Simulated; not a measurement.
# Nd4Ni3O8, PBE: a self-consistent calculation at fixed positions

Program: an electronic-structure code (development build), plane waves with its own PAW datasets. The cell is a slab in vacuum. It was generated, and needn't be a real material.

## Input

Lengths are in Å, energies in eV and positions fractional. Keys for the starting density, mixing and convergence are left out.

```yaml
crystal:
  lattice:
    - [3.784925, 0.0, 0.0]
    - [0.082518, -3.800715, 0.0]
    - [0.0, 0.0, 24.664]
  atoms:
    - { symbol: Nd, position: [0.46902, 0.481384, 0.030585] }
    - { symbol: Nd, position: [0.023907, 0.994572, 0.405017] }
    - { symbol: Nd, position: [0.491924, 0.491722, 0.170495] }
    - { symbol: Nd, position: [0.987872, 0.99184, 0.265855] }
    - { symbol: Ni, position: [0.549467, 0.507648, 0.474524] }
    - { symbol: Ni, position: [0.504115, 0.490531, 0.344812] }
    - { symbol: Ni, position: [0.971546, 0.975407, 0.089995] }
    - { symbol: O, position: [0.524068, 0.018392, 0.47135] }
    - { symbol: O, position: [0.009488, 0.515951, 0.470725] }
    - { symbol: O, position: [0.495973, 0.9793, 0.339624] }
    - { symbol: O, position: [0.988328, 0.503736, 0.345919] }
    - { symbol: O, position: [0.995399, 0.46827, 0.093024] }
    - { symbol: O, position: [0.470662, 0.986301, 0.090421] }
    - { symbol: O, position: [0.498142, 0.968322, 0.217348] }
    - { symbol: O, position: [0.987834, 0.492171, 0.2218] }
kpoints:
  mp_grid: { grid: [5, 5, 1], shift: [0.0, 0.0, 0.0] }
magnetization:
  spin_polarized: false
scf:
  occupations: { method: fermi_dirac }
  lower_state_search: "off"
hamiltonian:
  pseudopotentials: { kind: paw }
  xc: pbe
basis:
  ecutwfc: 420
```

## Result

- Free energy: -51387.9139 eV per cell, -3425.8609 eV per atom (its zero depends on the PAW datasets)
- Energy extrapolated to zero smearing: -51386.8357 eV per cell
- Valence electrons: 158
- k-points at the start of the run: 13
- Spin: not polarised

Electrons near each atom are the smooth valence density's integral over a sphere (radii in Å: Nd 1.40, Ni 1.38, O 0.95). The spheres may overlap, only waves up to 11 Å⁻¹ are summed, and the values aren't ionic charges.

| Atom | Electrons |
|---|---|
| Nd 1 | 11.63 |
| Nd 2 | 11.62 |
| Nd 3 | 11.75 |
| Nd 4 | 11.80 |
| Ni 5 | 18.36 |
| Ni 6 | 18.50 |
| Ni 7 | 18.49 |
| O 8 | 5.62 |
| O 9 | 5.66 |
| O 10 | 5.72 |
| O 11 | 5.73 |
| O 12 | 5.71 |
| O 13 | 5.72 |
| O 14 | 5.79 |
| O 15 | 5.78 |

Long-wave Fourier components of the smooth valence density, as its integral over the cell times exp(-iG·r), in electrons:

| h k l | d, Å | Re | Im |
|---|---|---|---|
| 0 0 1 | 24.664 | -11.3 | -93.9 |
| 0 0 2 | 12.332 | 15.0 | 4.56 |
| 0 0 3 | 8.221 | -2.96 | -44.6 |
| 0 0 4 | 6.166 | -2.45 | -9.87 |
| 0 0 5 | 4.933 | -22.5 | -18.6 |
| 0 0 6 | 4.111 | 5.01 | 0.69 |
| 0 1 0 | 3.801 | -14.8 | 2.32 |
| 1 0 0 | 3.784 | -14.0 | 5.16 |
| 0 1 1 | 3.756 | 17.6 | 2.47 |
| 0 1 -1 | 3.756 | 14.2 | -3.13 |
| 1 0 1 | 3.740 | 16.5 | -1.73 |
| 1 0 -1 | 3.740 | 12.8 | -7.07 |
| 0 1 2 | 3.632 | -9.33 | -13.1 |
| 0 1 -2 | 3.632 | -10.8 | 12.6 |

This state isn't known to be the ground state.
